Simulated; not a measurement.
# ThGa2, r2SCAN: a self-consistent calculation at fixed positions

Program: an electronic-structure code (development build), plane waves with its own PAW datasets. The cell is a known structure type with other elements put in, then strained and with its atoms displaced. It was generated, and needn't be a real material.

## Input

Lengths are in Å, energies in eV and positions fractional. Keys for the starting density, mixing and convergence are left out.

```yaml
crystal:
  lattice:
    - [4.355442, -0.000244, -0.00031]
    - [-2.177932, 3.771598, 0.000258]
    - [-0.000306, 0.000117, 4.301259]
  atoms:
    - { symbol: Th, position: [0.02204, 0.003915, 0.016125] }
    - { symbol: Ga, position: [0.341293, 0.658298, 0.48738] }
    - { symbol: Ga, position: [0.690877, 0.37324, 0.513429] }
kpoints:
  mp_grid: { grid: [5, 5, 4], shift: [0.0, 0.0, 0.0] }
magnetization:
  spin_polarized: false
scf:
  occupations: { method: fermi_dirac, width: 0.1254 }
  lower_state_search: "off"
hamiltonian:
  pseudopotentials: { kind: paw }
  xc: r2scan
basis:
  ecutwfc: 500
```

## Result

- Free energy: -20827.0952 eV per cell, -6942.3651 eV per atom (its zero depends on the PAW datasets)
- Energy extrapolated to zero smearing: -20827.0660 eV per cell
- Valence electrons: 38
- k-points at the start of the run: 51
- Spin: not polarised

Electrons near each atom are the smooth valence density's integral over a sphere (radii in Å: Th 1.40, Ga 1.40). The spheres may overlap, only waves up to 11 Å⁻¹ are summed, and the values aren't ionic charges.

| Atom | Electrons |
|---|---|
| Th 1 | 8.39 |
| Ga 2 | 12.24 |
| Ga 3 | 12.24 |

Long-wave Fourier components of the smooth valence density, as its integral over the cell times exp(-iG·r), in electrons:

| h k l | d, Å | Re | Im |
|---|---|---|---|
| 0 0 1 | 4.301 | -14.8 | -0.63 |
| 1 -1 0 | 3.772 | -2.92 | -0.62 |
| 1 0 0 | 3.772 | -3.81 | 0.18 |
| 0 1 0 | 3.772 | -7.21 | 1.14 |
| 1 -1 -1 | 2.836 | 9.12 | -0.03 |
| 1 0 -1 | 2.836 | 12.5 | -1.03 |
| 0 1 1 | 2.836 | 15.3 | -1.64 |
| 1 -1 1 | 2.836 | 11.7 | -0.73 |
| 1 0 1 | 2.836 | 9.81 | -1.46 |
| 0 1 -1 | 2.836 | 13.0 | -0.70 |
| 2 -1 0 | 2.178 | 16.2 | -1.90 |
| 1 -2 0 | 2.178 | 15.7 | 1.25 |
| 1 1 0 | 2.177 | 15.7 | -3.12 |
| 0 0 2 | 2.151 | 15.8 | -0.36 |

This state isn't known to be the ground state.
